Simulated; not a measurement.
# MgN2Be2, r2SCAN: a self-consistent calculation at fixed positions

Program: an electronic-structure code (development build), plane waves with its own PAW datasets. The cell is a crystal's, with a point defect. It was generated, and needn't be a real material.

## Input

Lengths are in Å, energies in eV and positions fractional. Keys for the starting density, mixing and convergence are left out.

```yaml
crystal:
  lattice:
    - [1.522894, 2.632503, 0.01896]
    - [-1.381426, 2.550826, -0.037185]
    - [0.096662, -0.018116, 4.820058]
  atoms:
    - { symbol: Mg, position: [0.022259, 0.003367, 0.024333] }
    - { symbol: "N", position: [0.309247, 0.330162, 0.283692] }
    - { symbol: Be, position: [0.722029, 0.65626, 0.712906] }
    - { symbol: "N", position: [0.334137, 0.349852, 0.620641] }
    - { symbol: Be, position: [0.695896, 0.629981, 0.362342] }
kpoints:
  mp_grid: { grid: [7, 7, 4], shift: [0.0, 0.0, 0.0] }
magnetization:
  spin_polarized: false
scf:
  occupations: { method: fermi_dirac }
  lower_state_search: "off"
hamiltonian:
  pseudopotentials: { kind: paw }
  xc: r2scan
basis:
  ecutwfc: 500
```

## Result

- Free energy: -2880.4104 eV per cell, -576.0821 eV per atom (its zero depends on the PAW datasets)
- Energy extrapolated to zero smearing: -2880.4096 eV per cell
- Valence electrons: 24
- k-points at the start of the run: 99
- Spin: not polarised

Electrons near each atom are the smooth valence density's integral over a sphere (radii in Å: Mg 1.40, N 1.02, Be 1.31). The spheres may overlap, only waves up to 11 Å⁻¹ are summed, and the values aren't ionic charges.

| Atom | Electrons |
|---|---|
| Mg 1 | 9.97 |
| N 2 | 5.27 |
| Be 3 | 3.67 |
| N 4 | 5.09 |
| Be 5 | 3.69 |

Long-wave Fourier components of the smooth valence density, as the integral over the cell of the density times exp(-iG·r), in electrons:

| h k l | d, Å | Re | Im |
|---|---|---|---|
| 0 0 1 | 4.817 | 3.47 | -2.22 |
| 1 0 0 | 2.592 | 3.75 | -5.39 |
| 1 1 0 | 2.589 | 2.81 | 3.19 |
| 0 1 0 | 2.472 | 2.96 | -4.20 |
| 0 0 2 | 2.409 | 3.24 | -3.44 |
| 1 0 1 | 2.312 | 6.12 | 0.19 |
| 1 1 -1 | 2.289 | 6.98 | -2.80 |
| 1 1 1 | 2.272 | 7.42 | -3.09 |
| 1 0 -1 | 2.253 | 8.26 | 2.00 |
| 0 1 -1 | 2.234 | 8.35 | 2.45 |
| 0 1 1 | 2.166 | 6.35 | 0.78 |
| 1 0 2 | 1.792 | 4.48 | -0.17 |
| 1 1 -2 | 1.771 | 5.21 | -0.62 |
| 0 1 -2 | 1.759 | 6.53 | 2.23 |

This state isn't known to be the ground state.
